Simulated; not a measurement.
# Ni2Cr4O8, r2SCAN: a self-consistent calculation at fixed positions

Program: an electronic-structure code (development build), plane waves with its own PAW datasets. The cell is a known structure type with other elements put in, at an estimated volume. It was generated, and needn't be a real material.

## Input

Lengths are in Å, energies in eV and positions fractional. Keys for the starting density, mixing and convergence are left out.

```yaml
crystal:
  lattice:
    - [0.0, 4.08639281, 4.08639281]
    - [4.08639281, 0.0, 4.08639281]
    - [4.08639281, 4.08639281, 0.0]
  atoms:
    - { symbol: Ni, position: [0.125, 0.125, 0.125] }
    - { symbol: Ni, position: [0.875, 0.875, 0.875] }
    - { symbol: Cr, position: [0.5, 0.5, 0.5] }
    - { symbol: Cr, position: [0.0, 0.5, 0.5] }
    - { symbol: Cr, position: [0.5, 0.5, 0.0] }
    - { symbol: Cr, position: [0.5, 0.0, 0.5] }
    - { symbol: O, position: [0.2648, 0.2648, 0.2648] }
    - { symbol: O, position: [0.2944, 0.7352, 0.7352] }
    - { symbol: O, position: [0.2648, 0.2648, 0.7056] }
    - { symbol: O, position: [0.7352, 0.2944, 0.7352] }
    - { symbol: O, position: [0.7056, 0.2648, 0.2648] }
    - { symbol: O, position: [0.7352, 0.7352, 0.7352] }
    - { symbol: O, position: [0.2648, 0.7056, 0.2648] }
    - { symbol: O, position: [0.7352, 0.7352, 0.2944] }
kpoints:
  mp_grid: { grid: [4, 4, 4], shift: [0.0, 0.0, 0.0] }
magnetization:
  spin_polarized: false
scf:
  occupations: { method: fermi_dirac }
  lower_state_search: "off"
hamiltonian:
  pseudopotentials: { kind: paw }
  xc: r2scan
total_charge: 2
basis:
  ecutwfc: 500
```

## Result

- Free energy: -29794.4657 eV per cell, -2128.1761 eV per atom (its zero depends on the PAW datasets)
- Energy extrapolated to zero smearing: -29794.1912 eV per cell
- Valence electrons: 138
- k-points at the start of the run: 8
- Spin: not polarised

Electrons near each atom are the smooth valence density's integral over a sphere (radii in Å: Ni 1.38, Cr 1.40, O 0.95). The spheres may overlap, only waves up to 11 Å⁻¹ are summed, and the values aren't ionic charges.

| Atom | Electrons |
|---|---|
| Ni 1 | 17.57 |
| Ni 2 | 17.57 |
| Cr 3 | 14.47 |
| Cr 4 | 14.47 |
| Cr 5 | 14.47 |
| Cr 6 | 14.47 |
| O 7 | 5.75 |
| O 8 | 5.75 |
| O 9 | 5.75 |
| O 10 | 5.75 |
| O 11 | 5.75 |
| O 12 | 5.75 |
| O 13 | 5.75 |
| O 14 | 5.75 |

Long-wave Fourier components of the smooth valence density, as its integral over the cell times exp(-iG·r), in electrons:

| h k l | d, Å | Re | Im |
|---|---|---|---|
| 0 0 1 | 4.719 | -6.57 | 0.00 |
| 0 1 0 | 4.719 | -6.57 | 0.00 |
| 1 0 0 | 4.719 | -6.57 | 0.00 |
| 1 1 1 | 4.719 | 6.57 | 0.00 |
| 1 2 1 | 2.889 | -27.7 | 0.00 |
| 2 1 1 | 2.889 | -27.7 | 0.00 |
| 0 1 -1 | 2.889 | 27.7 | 0.00 |
| 1 0 -1 | 2.889 | 27.7 | 0.00 |
| 1 1 2 | 2.889 | -27.7 | 0.00 |
| 1 -1 0 | 2.889 | 27.7 | 0.00 |
| 0 1 2 | 2.464 | -31.7 | 0.00 |
| 0 2 1 | 2.464 | -31.7 | 0.00 |
| 1 0 2 | 2.464 | -31.7 | 0.00 |
| 1 1 -1 | 2.464 | 31.7 | 0.00 |

This state isn't known to be the ground state.
